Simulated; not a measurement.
# Mn2O6Bi2, PBE +U: a self-consistent calculation at fixed positions

Program: an electronic-structure code (development build), plane waves with its own PAW datasets. The cell is a known structure type with other elements put in, at an estimated volume. It was generated, and needn't be a real material.

## Input

Lengths are in Å, energies in eV and positions fractional. Keys for the starting density, mixing and convergence are left out.

```yaml
crystal:
  lattice:
    - [4.02444888, 0.0, 0.0]
    - [0.0, 4.02444888, 0.0]
    - [0.0, 0.0, 8.04889777]
  atoms:
    - { symbol: Mn, position: [0.0, 0.0, 0.0], spin: 4.0 }
    - { symbol: Mn, position: [0.0, 0.0, 0.5], spin: 4.0 }
    - { symbol: O, position: [0.5, 0.0, 0.0] }
    - { symbol: O, position: [0.5, 0.0, 0.5] }
    - { symbol: O, position: [0.0, 0.5, 0.0] }
    - { symbol: O, position: [0.0, 0.5, 0.5] }
    - { symbol: O, position: [0.0, 0.0, 0.25] }
    - { symbol: O, position: [0.0, 0.0, 0.75] }
    - { symbol: Bi, position: [0.5, 0.5, 0.25] }
    - { symbol: Bi, position: [0.5, 0.5, 0.75] }
kpoints:
  mp_grid: { grid: [5, 5, 3], shift: [0.0, 0.0, 0.0] }
magnetization:
  spin_polarized: true
scf:
  occupations: { method: fermi_dirac }
hamiltonian:
  pseudopotentials: { kind: paw }
  xc: pbe
  hubbard:
    projectors: all-electron-ortho-atomic
    sites: [{ species: Mn, l: d, u_eff: 3.08 }]
basis:
  ecutwfc: 420
```

## Result

- Free energy: -35989.8674 eV per cell, -3598.9867 eV per atom (its zero depends on the PAW datasets)
- Energy extrapolated to zero smearing: -35989.8436 eV per cell
- Valence electrons: 96
- k-points at the start of the run: 12
- Spin: collinear
- Total spin moment of the cell: about 7.9 μB

Electrons near each atom are the smooth valence density's integral over a sphere (radii in Å: Mn 1.40, O 0.95, Bi 1.40). The spheres may overlap, only waves up to 11 Å⁻¹ are summed, and the values aren't ionic charges. The spin moments are the program's own, from other spheres that don't overlap.

| Atom | Electrons | Spin moment, μB |
|---|---|---|
| Mn 1 | 14.87 | 3.50 |
| Mn 2 | 14.87 | 3.50 |
| O 3 | 5.60 | -0.04 |
| O 4 | 5.60 | -0.04 |
| O 5 | 5.60 | -0.04 |
| O 6 | 5.60 | -0.04 |
| O 7 | 5.60 | -0.04 |
| O 8 | 5.60 | -0.04 |
| Bi 9 | 12.30 | 0.03 |
| Bi 10 | 12.30 | 0.03 |

Long-wave Fourier components of the smooth valence density, as the integral over the cell of the density times exp(-iG·r), in electrons:

| h k l | d, Å | Re | Im |
|---|---|---|---|
| 0 0 2 | 4.024 | 14.1 | 0.00 |
| 0 1 0 | 4.024 | 14.1 | 0.00 |
| 1 0 0 | 4.024 | 14.1 | 0.00 |
| 0 1 2 | 2.846 | 25.8 | 0.00 |
| 0 1 -2 | 2.846 | 25.8 | 0.00 |
| 1 0 2 | 2.846 | 25.8 | 0.00 |
| 1 0 -2 | 2.846 | 25.8 | 0.00 |
| 1 1 0 | 2.846 | 25.8 | 0.00 |
| 1 -1 0 | 2.846 | 25.8 | 0.00 |
| 1 1 2 | 2.324 | -15.9 | 0.00 |
| 1 1 -2 | 2.324 | -15.9 | 0.00 |
| 1 -1 2 | 2.324 | -15.9 | 0.00 |
| 1 -1 -2 | 2.324 | -15.9 | 0.00 |
| 0 0 4 | 2.012 | 42.2 | 0.00 |

This state isn't known to be the ground state.
